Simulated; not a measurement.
# Ru3Nb, HSE06: a self-consistent calculation at fixed positions

Program: an electronic-structure code (development build), plane waves with its own PAW datasets. The cell is a known structure type with other elements put in, then strained and with its atoms displaced. It was generated, and needn't be a real material.

## Input

Lengths are in Å, energies in eV and positions fractional. Keys for the starting density, mixing and convergence are left out.

```yaml
crystal:
  lattice:
    - [0.024783, 3.817026, 0.066567]
    - [3.814291, 0.024783, 0.000632]
    - [1.918893, 1.853015, -3.842092]
  atoms:
    - { symbol: Ru, position: [0.471727, 0.451266, 0.020345] }
    - { symbol: Nb, position: [0.966041, 0.944121, 0.032506] }
    - { symbol: Ru, position: [0.725629, 0.229668, 0.50712] }
    - { symbol: Ru, position: [0.238703, 0.889423, 0.484917] }
kpoints:
  mp_grid: { grid: [3, 3, 3], shift: [0, 0, 0] }
magnetization:
  spin_polarized: false
scf:
  occupations: { method: fermi_dirac }
hamiltonian:
  pseudopotentials: { kind: paw }
  xc: hse06
basis:
  ecutwfc: 420
```

## Result

The hybrid ran on the mesh above. Its free energy and density were then corrected to a 5×5×5 mesh, by adding the change that a PBE run showed between the two meshes.

- Free energy: -22193.6721 eV per cell, -5548.4180 eV per atom (its zero depends on the PAW datasets)
- Valence electrons: 61
- k-points at the start of the run: 14
- Spin: not polarised

Electrons near each atom are the smooth valence density's integral over a sphere (radii in Å: Ru 1.40, Nb 1.40). The spheres may overlap, only waves up to 11 Å⁻¹ are summed, and the values aren't ionic charges.

| Atom | Electrons |
|---|---|
| Ru 1 | 15.75 |
| Nb 2 | 11.74 |
| Ru 3 | 15.77 |
| Ru 4 | 16.04 |

Long-wave Fourier components of the smooth valence density, as its integral over the cell times exp(-iG·r), in electrons:

| h k l | d, Å | Re | Im |
|---|---|---|---|
| 0 0 1 | 3.874 | -3.30 | -3.83 |
| 1 0 0 | 3.471 | -3.93 | -0.35 |
| 0 1 1 | 3.422 | -11.4 | 2.34 |
| 0 1 0 | 3.422 | 6.64 | -4.39 |
| 1 0 1 | 3.376 | -3.61 | -0.56 |
| 1 1 1 | 2.715 | -1.33 | 8.87 |
| 1 -1 0 | 2.680 | 0.75 | -9.19 |
| 1 1 0 | 2.250 | 21.3 | 2.56 |
| 1 -1 -1 | 2.230 | 22.5 | 5.87 |
| 1 1 2 | 2.198 | 22.7 | -0.39 |
| 1 -1 1 | 2.179 | 20.3 | 2.45 |
| 1 0 -1 | 2.174 | -0.95 | -0.18 |
| 0 1 2 | 2.139 | 2.03 | -2.01 |
| 0 1 -1 | 2.139 | -8.74 | 2.15 |

This state isn't known to be the ground state.
